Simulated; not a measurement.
# Tb2As2, PBE +U: a self-consistent calculation at fixed positions

Program: an electronic-structure code (development build), plane waves with its own PAW datasets. The cell matches entry 1008992 of the Crystallography Open Database, at 1.043 times its volume per atom.

## Input

Lengths are in Å, energies in eV and positions fractional. Keys for the starting density, mixing and convergence are left out.

```yaml
crystal:
  lattice:
    - [2.95315875, 5.9063175, 2.95315875]
    - [2.95315875, 0.0, 2.95315875]
    - [-2.95315875, 0.0, 2.95315875]
  atoms:
    - { symbol: Tb, position: [0.0, 0.5, 0.5] }
    - { symbol: Tb, position: [0.5, 0.5, 0.0] }
    - { symbol: As, position: [0.0, 0.0, 0.0] }
    - { symbol: As, position: [0.5, 0.0, 0.5] }
kpoints:
  mp_grid: { grid: [3, 5, 4], shift: [0.5, 0.0, 0.5] }
magnetization:
  spin_polarized: true
scf:
  occupations: { method: fermi_dirac }
hamiltonian:
  pseudopotentials: { kind: paw }
  xc: pbe
  hubbard:
    projectors: all-electron-ortho-atomic
    sites: [{ species: Tb, l: f, u_eff: 5.37 }]
basis:
  ecutwfc: 420
```

## Result

- Free energy: -29605.1170 eV per cell, -7401.2793 eV per atom (its zero depends on the PAW datasets)
- Energy extrapolated to zero smearing: -29605.1116 eV per cell
- Valence electrons: 68
- k-points at the start of the run: 16
- Spin: collinear
- Total spin moment of the cell: about 12.0 μB

Electrons near each atom are the smooth valence density's integral over a sphere (radii in Å: Tb 1.40, As 1.40). The spheres may overlap, only waves up to 11 Å⁻¹ are summed, and the values aren't ionic charges. The spin moments are the program's own, from other spheres that don't overlap.

| Atom | Electrons | Spin moment, μB |
|---|---|---|
| Tb 1 | 16.65 | 6.02 |
| Tb 2 | 16.65 | 6.02 |
| As 3 | 14.22 | -0.07 |
| As 4 | 14.22 | -0.07 |

Long-wave Fourier components of the smooth valence density, as its integral over the cell times exp(-iG·r), in electrons:

| h k l | d, Å | Re | Im |
|---|---|---|---|
| 0 1 0 | 3.410 | -3.15 | 0.00 |
| 1 0 1 | 3.410 | -3.15 | 0.00 |
| 1 0 -1 | 3.410 | -3.15 | 0.00 |
| 2 1 0 | 3.410 | -3.14 | 0.00 |
| 1 1 -1 | 2.953 | 42.6 | 0.00 |
| 1 1 1 | 2.953 | 42.6 | 0.00 |
| 2 0 0 | 2.953 | 42.6 | 0.00 |
| 1 -1 1 | 2.088 | 30.9 | 0.00 |
| 2 2 0 | 2.088 | 30.9 | 0.00 |
| 0 0 2 | 2.088 | 30.9 | 0.00 |
| 1 -1 -1 | 2.088 | 30.9 | 0.00 |
| 3 1 1 | 2.088 | 30.9 | 0.00 |
| 3 1 -1 | 2.088 | 30.9 | 0.00 |
| 0 1 -2 | 1.781 | -0.35 | 0.00 |

This state isn't known to be the ground state. An open f shell has many self-consistent states, and a run often ends in a higher one.
